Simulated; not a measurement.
# Co2P2S2, r2SCAN with spin-orbit coupling: a self-consistent calculation at fixed positions

Program: an electronic-structure code (development build), plane waves with its own PAW datasets. The cell is a known structure type with other elements put in, at an estimated volume. It was generated, and needn't be a real material.

## Input

Lengths are in Å, energies in eV and positions fractional. Keys for the starting density, mixing and convergence are left out.

```yaml
crystal:
  lattice:
    - [0.0, 0.0, 4.517875]
    - [3.244323, 0.0, 0.0]
    - [1.622162, 5.777369, -2.258937]
  atoms:
    - { symbol: Co, position: [0.6188, 0.8812, 0.2376], spin: 3, spin_axis: [0.25299, 0.90104, -0.3523] }
    - { symbol: Co, position: [0.3812, 0.1188, 0.7624], spin: -3, spin_axis: [0.25299, 0.90104, -0.3523] }
    - { symbol: P, position: [0.221, 0.5, 0.0] }
    - { symbol: P, position: [0.779, 0.5, 0.0] }
    - { symbol: S, position: [0.211, 0.789, 0.422] }
    - { symbol: S, position: [0.789, 0.211, 0.578] }
kpoints:
  mp_grid: { grid: [4, 6, 3], shift: [0.5, 0.5, 0.5] }
magnetization:
  noncollinear: true
  spin_orbit: true
scf:
  occupations: { method: fermi_dirac }
hamiltonian:
  pseudopotentials: { kind: paw_fr }
  xc: r2scan
basis:
  ecutwfc: 500
```

## Result

- Free energy: -13587.8152 eV per cell, -2264.6359 eV per atom (its zero depends on the PAW datasets)
- Energy extrapolated to zero smearing: -13587.7497 eV per cell
- Valence electrons: 56
- k-points at the start of the run: 72
- Spin: spinor wavefunctions
- Total spin moment of the cell: about (0.0, 0.0, 0.0) μB

Electrons near each atom are the smooth valence density's integral over a sphere (radii in Å: Co 1.39, P 1.39, S 1.32). The spheres may overlap, only waves up to 11 Å⁻¹ are summed, and the values aren't ionic charges. The spin moments are the program's own, under a smooth weight round each atom that overlaps its neighbours', so an atom can show some of a neighbour's spin and they needn't add up to the total.

| Atom | Electrons | Spin moment (x, y, z), μB |
|---|---|---|
| Co 1 | 16.67 | 0.39, 1.41, -0.55 |
| Co 2 | 16.67 | -0.39, -1.41, 0.55 |
| P 3 | 4.95 | 0.00, 0.00, 0.00 |
| P 4 | 4.95 | 0.00, 0.00, 0.00 |
| S 5 | 5.24 | 0.01, 0.05, -0.02 |
| S 6 | 5.24 | -0.01, -0.05, 0.02 |

Long-wave Fourier components of the smooth valence density, as its integral over the cell times exp(-iG·r), in electrons:

| h k l | d, Å | Re | Im |
|---|---|---|---|
| 0 0 1 | 5.777 | 1.50 | 0.00 |
| 1 0 0 | 4.208 | -18.2 | 0.00 |
| 1 0 -1 | 4.208 | -18.2 | 0.00 |
| 0 1 1 | 3.123 | 16.3 | 0.00 |
| 0 1 0 | 3.123 | 16.3 | 0.00 |
| 1 0 1 | 2.931 | 12.6 | 0.00 |
| 1 0 -2 | 2.931 | 12.6 | 0.00 |
| 0 0 2 | 2.889 | -18.5 | 0.00 |
| 1 -1 -1 | 2.635 | -19.9 | 0.00 |
| 1 1 0 | 2.635 | -19.9 | 0.00 |
| 0 1 2 | 2.481 | -18.2 | 0.00 |
| 0 1 -1 | 2.481 | -18.2 | 0.00 |
| 1 1 1 | 2.398 | -4.84 | 0.00 |
| 1 -1 -2 | 2.398 | -4.84 | 0.00 |

This state isn't known to be the ground state.
